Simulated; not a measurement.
# Sb4O7F, a composed functional: a self-consistent calculation at fixed positions

Program: an electronic-structure code (development build), plane waves with its own PAW datasets. The cell is a crystal's, with a point defect. It was generated, and needn't be a real material.

## Input

Lengths are in Å, energies in eV and positions fractional. Keys for the starting density, mixing and convergence are left out.

```yaml
crystal:
  lattice:
    - [5.659864, 0.071246, 0.061524]
    - [0.083599, 6.474164, -0.052256]
    - [0.058854, -0.042602, 5.20105]
  atoms:
    - { symbol: Sb, position: [0.004693, 0.114109, 0.245373] }
    - { symbol: Sb, position: [0.50604, 0.388521, 0.745217] }
    - { symbol: Sb, position: [0.998456, 0.884897, 0.750828] }
    - { symbol: Sb, position: [0.498409, 0.599901, 0.246628] }
    - { symbol: O, position: [0.24793, 0.36794, 0.136594] }
    - { symbol: O, position: [0.249757, 0.147456, 0.631103] }
    - { symbol: O, position: [0.752201, 0.141749, 0.875962] }
    - { symbol: O, position: [0.761672, 0.351461, 0.374038] }
    - { symbol: O, position: [0.74701, 0.641277, 0.88182] }
    - { symbol: F, position: [0.747115, 0.848668, 0.385787] }
    - { symbol: O, position: [0.242187, 0.866064, 0.125429] }
    - { symbol: O, position: [0.253867, 0.635118, 0.621175] }
kpoints:
  mp_grid: { grid: [3, 3, 4], shift: [0.0, 0.0, 0.0] }
magnetization:
  spin_polarized: false
scf:
  occupations: { method: methfessel_paxton, width: 0.0775 }
  lower_state_search: "off"
hamiltonian:
  pseudopotentials: { kind: paw }
  xc: { exchange: { rpw86: 0.12, b88: 0.88 }, correlation: vwn5 }
basis:
  ecutwfc: 420
```

## Result

- Free energy: -31118.8674 eV per cell, -2593.2390 eV per atom (its zero depends on the PAW datasets)
- Energy extrapolated to zero smearing: -31118.8678 eV per cell
- Valence electrons: 109
- k-points at the start of the run: 19
- Spin: not polarised

Electrons near each atom are the smooth valence density's integral over a sphere (radii in Å: Sb 1.40, O 0.95, F 0.96). The spheres may overlap, only waves up to 11 Å⁻¹ are summed, and the values aren't ionic charges.

| Atom | Electrons |
|---|---|
| Sb 1 | 12.90 |
| Sb 2 | 12.86 |
| Sb 3 | 12.84 |
| Sb 4 | 12.87 |
| O 5 | 5.58 |
| O 6 | 5.53 |
| O 7 | 5.57 |
| O 8 | 5.59 |
| O 9 | 5.56 |
| F 10 | 6.70 |
| O 11 | 5.57 |
| O 12 | 5.57 |

Long-wave Fourier components of the smooth valence density, as its integral over the cell times exp(-iG·r), in electrons:

| h k l | d, Å | Re | Im |
|---|---|---|---|
| 0 1 0 | 6.472 | -0.84 | -0.11 |
| 1 0 0 | 5.657 | 0.49 | 0.99 |
| 0 0 1 | 5.200 | -0.70 | -0.78 |
| 1 1 0 | 4.315 | 32.5 | 0.58 |
| 1 -1 0 | 4.206 | 34.1 | 0.31 |
| 0 1 -1 | 4.087 | 0.51 | -0.85 |
| 0 1 1 | 4.021 | -0.04 | 0.17 |
| 1 0 1 | 3.872 | -0.01 | -0.99 |
| 1 0 -1 | 3.786 | 1.04 | -0.05 |
| 1 1 1 | 3.330 | -22.1 | -0.85 |
| 1 -1 1 | 3.315 | 23.5 | -1.78 |
| 1 1 -1 | 3.311 | 24.8 | -1.46 |
| 0 2 0 | 3.236 | -0.91 | 1.15 |
| 1 -1 -1 | 3.227 | -24.1 | -0.15 |

This state isn't known to be the ground state.
